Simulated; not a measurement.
# TeFe3O6, PBEsol +U: a self-consistent calculation at fixed positions

Program: an electronic-structure code (development build), plane waves with its own PAW datasets. The cell is a known structure type with other elements put in, at an estimated volume. It was generated, and needn't be a real material.

## Input

Lengths are in Å, energies in eV and positions fractional. Keys for the starting density, mixing and convergence are left out.

```yaml
crystal:
  lattice:
    - [5.121791, 0.0, 0.0]
    - [-2.560895, 4.435603, 0.0]
    - [-2.560895, 1.478534, 4.601883]
  atoms:
    - { symbol: Te, position: [0.148, 0.852, 0.444] }
    - { symbol: Fe, position: [0.648, 0.352, 0.944], spin: 4.0 }
    - { symbol: Fe, position: [0.352, 0.648, 0.056], spin: -4.0 }
    - { symbol: O, position: [0.444, 0.25, 0.25] }
    - { symbol: O, position: [0.75, 0.944, 0.25] }
    - { symbol: O, position: [0.056, 0.556, 0.25] }
    - { symbol: Fe, position: [0.852, 0.148, 0.556], spin: 4.0 }
    - { symbol: O, position: [0.556, 0.75, 0.75] }
    - { symbol: O, position: [0.25, 0.056, 0.75] }
    - { symbol: O, position: [0.944, 0.444, 0.75] }
kpoints:
  mp_grid: { grid: [4, 4, 4], shift: [0.0, 0.0, 0.0] }
magnetization:
  spin_polarized: true
  magnetic_field: -20.23
scf:
  occupations: { method: tetrahedron }
hamiltonian:
  pseudopotentials: { kind: paw }
  xc: pbesol
  hubbard:
    projectors: all-electron-ortho-atomic
    sites: [{ species: Fe, l: d, u_eff: 6.11 }]
basis:
  ecutwfc: 420
```

## Result

- Free energy: -23601.8307 eV per cell, -2360.1831 eV per atom (its zero depends on the PAW datasets)
- Valence electrons: 100
- k-points at the start of the run: 36 (the crystal's symmetry wasn't imposed)
- Spin: collinear
- Total spin moment of the cell: about -4.0 μB

Electrons near each atom are the smooth valence density's integral over a sphere (radii in Å: Te 1.40, Fe 1.40, O 0.95). The spheres may overlap, only waves up to 11 Å⁻¹ are summed, and the values aren't ionic charges. The spin moments are the program's own, from other spheres that don't overlap.

| Atom | Electrons | Spin moment, μB |
|---|---|---|
| Te 1 | 14.62 | 0.00 |
| Fe 2 | 15.82 | -3.36 |
| Fe 3 | 15.92 | 3.33 |
| O 4 | 5.74 | -0.02 |
| O 5 | 5.74 | -0.01 |
| O 6 | 5.74 | -0.03 |
| Fe 7 | 15.94 | -3.37 |
| O 8 | 5.73 | -0.03 |
| O 9 | 5.74 | -0.04 |
| O 10 | 5.73 | -0.04 |

Long-wave Fourier components of the smooth valence density, as its integral over the cell times exp(-iG·r), in electrons:

| h k l | d, Å | Re | Im |
|---|---|---|---|
| 0 0 1 | 4.602 | 1.34 | 0.63 |
| 0 1 0 | 4.223 | -0.94 | -1.24 |
| 1 0 0 | 4.223 | -0.91 | 1.28 |
| 1 -1 -1 | 4.223 | -0.96 | -1.25 |
| 0 1 1 | 3.732 | -16.9 | 1.78 |
| 1 0 -1 | 3.732 | -16.8 | -1.79 |
| 1 -1 0 | 3.732 | -16.8 | 1.79 |
| 0 1 -1 | 2.724 | -31.2 | 1.24 |
| 1 0 1 | 2.724 | -31.3 | -1.30 |
| 1 -1 -2 | 2.724 | -31.4 | 1.26 |
| 1 1 0 | 2.561 | 27.3 | 0.05 |
| 1 -2 -1 | 2.561 | 27.3 | 0.04 |
| 2 -1 -1 | 2.561 | 27.3 | -0.05 |
| 0 1 2 | 2.344 | 0.15 | -2.32 |

A later search on this cell and these settings reached a state 3.2 meV per atom lower, so the state above isn't the ground state.
